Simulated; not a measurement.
# TmPb3, revPBE: a self-consistent calculation at fixed positions

Program: an electronic-structure code (development build), plane waves with its own PAW datasets. The cell is a known structure type with other elements put in, at an estimated volume. It was generated, and needn't be a real material.

## Input

Lengths are in Å, energies in eV and positions fractional. Keys for the starting density, mixing and convergence are left out.

```yaml
crystal:
  lattice:
    - [4.857444, 0.0, 0.0]
    - [0.0, 4.857444, 0.0]
    - [0.0, 0.0, 4.857444]
  atoms:
    - { symbol: Tm, position: [0.0, 0.0, 0.0] }
    - { symbol: Pb, position: [0.0, 0.5, 0.5] }
    - { symbol: Pb, position: [0.5, 0.0, 0.5] }
    - { symbol: Pb, position: [0.5, 0.5, 0.0] }
kpoints:
  mp_grid: { grid: [4, 4, 4], shift: [0.0, 0.0, 0.0] }
magnetization:
  spin_polarized: false
scf:
  occupations: { method: tetrahedron }
  lower_state_search: "off"
hamiltonian:
  pseudopotentials: { kind: paw }
  xc: revpbe
basis:
  ecutwfc: 420
```

## Result

- Free energy: -48672.7347 eV per cell, -12168.1837 eV per atom (its zero depends on the PAW datasets)
- Valence electrons: 65
- k-points at the start of the run: 10
- Spin: not polarised

Electrons near each atom are the smooth valence density's integral over a sphere (radii in Å: Tm 1.40, Pb 1.40). The spheres may overlap, only waves up to 11 Å⁻¹ are summed, and the values aren't ionic charges.

| Atom | Electrons |
|---|---|
| Tm 1 | 20.83 |
| Pb 2 | 12.04 |
| Pb 3 | 12.04 |
| Pb 4 | 12.04 |

Long-wave Fourier components of the smooth valence density, as its integral over the cell times exp(-iG·r), in electrons:

| h k l | d, Å | Re | Im |
|---|---|---|---|
| 0 0 1 | 4.857 | 8.65 | 0.00 |
| 0 1 0 | 4.857 | 8.65 | 0.00 |
| 1 0 0 | 4.857 | 8.65 | 0.00 |
| 0 1 1 | 3.435 | 8.39 | 0.00 |
| 0 1 -1 | 3.435 | 8.39 | 0.00 |
| 1 0 1 | 3.435 | 8.39 | 0.00 |
| 1 0 -1 | 3.435 | 8.39 | 0.00 |
| 1 1 0 | 3.435 | 8.39 | 0.00 |
| 1 -1 0 | 3.435 | 8.39 | 0.00 |
| 1 1 1 | 2.804 | 35.9 | 0.00 |
| 1 1 -1 | 2.804 | 35.9 | 0.00 |
| 1 -1 1 | 2.804 | 35.9 | 0.00 |
| 1 -1 -1 | 2.804 | 35.9 | 0.00 |
| 0 0 2 | 2.429 | 31.1 | 0.00 |

This state isn't known to be the ground state.
